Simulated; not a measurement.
# Sn4O6, r2SCAN: a self-consistent calculation at fixed positions

Program: an electronic-structure code (development build), plane waves with its own PAW datasets. The cell is a known structure type with other elements put in, then strained and with its atoms displaced. It was generated, and needn't be a real material.

## Input

Lengths are in Å, energies in eV and positions fractional. Keys for the starting density, mixing and convergence are left out.

```yaml
crystal:
  lattice:
    - [5.286318, -0.005033, 0.020079]
    - [-2.647518, 4.450809, -0.028886]
    - [0.021176, -2.985327, 4.742349]
  atoms:
    - { symbol: Sn, position: [0.3615, 0.710897, 0.059845] }
    - { symbol: Sn, position: [0.152219, 0.298392, 0.44434] }
    - { symbol: Sn, position: [0.645596, 0.300753, 0.946505] }
    - { symbol: Sn, position: [0.849148, 0.693849, 0.548144] }
    - { symbol: O, position: [0.555517, 0.503539, 0.743892] }
    - { symbol: O, position: [0.250104, 0.811313, 0.74675] }
    - { symbol: O, position: [0.941773, 0.189669, 0.752081] }
    - { symbol: O, position: [0.440787, 0.49682, 0.244529] }
    - { symbol: O, position: [0.749414, 0.19678, 0.258102] }
    - { symbol: O, position: [0.052304, 0.800786, 0.251384] }
kpoints:
  mp_grid: { grid: [4, 5, 4], shift: [0.5, 0.0, 0.0] }
magnetization:
  spin_polarized: false
scf:
  occupations: { method: fermi_dirac }
  lower_state_search: "off"
hamiltonian:
  pseudopotentials: { kind: paw }
  xc: r2scan
basis:
  ecutwfc: 500
```

## Result

- Free energy: -27556.6362 eV per cell, -2755.6636 eV per atom (its zero depends on the PAW datasets)
- Energy extrapolated to zero smearing: -27556.5798 eV per cell
- Valence electrons: 92
- k-points at the start of the run: 40
- Spin: not polarised

Electrons near each atom are the smooth valence density's integral over a sphere (radii in Å: Sn 1.40, O 0.95). The spheres may overlap, only waves up to 11 Å⁻¹ are summed, and the values aren't ionic charges.

| Atom | Electrons |
|---|---|
| Sn 1 | 12.90 |
| Sn 2 | 12.88 |
| Sn 3 | 12.88 |
| Sn 4 | 12.94 |
| O 5 | 5.89 |
| O 6 | 5.88 |
| O 7 | 5.86 |
| O 8 | 5.90 |
| O 9 | 5.91 |
| O 10 | 5.89 |

Long-wave Fourier components of the smooth valence density, as its integral over the cell times exp(-iG·r), in electrons:

| h k l | d, Å | Re | Im |
|---|---|---|---|
| 0 0 1 | 4.730 | -0.57 | -0.87 |
| 1 0 0 | 4.327 | -0.95 | 0.27 |
| 1 -1 0 | 4.317 | 0.28 | -0.62 |
| 0 1 -1 | 4.255 | 0.32 | -0.28 |
| 1 -1 1 | 3.848 | -13.5 | 0.46 |
| 1 0 -1 | 3.821 | -14.7 | 0.02 |
| 0 1 0 | 3.755 | -14.5 | 0.05 |
| 1 0 1 | 2.798 | -22.9 | 0.02 |
| 0 1 -2 | 2.785 | -23.4 | -0.55 |
| 1 -1 -1 | 2.782 | -21.9 | 0.16 |
| 2 -1 0 | 2.643 | 17.0 | -0.82 |
| 1 -2 1 | 2.588 | 17.2 | -0.15 |
| 1 1 -1 | 2.584 | 16.0 | -0.89 |
| 1 -1 2 | 2.419 | 0.67 | -0.66 |

This state isn't known to be the ground state.
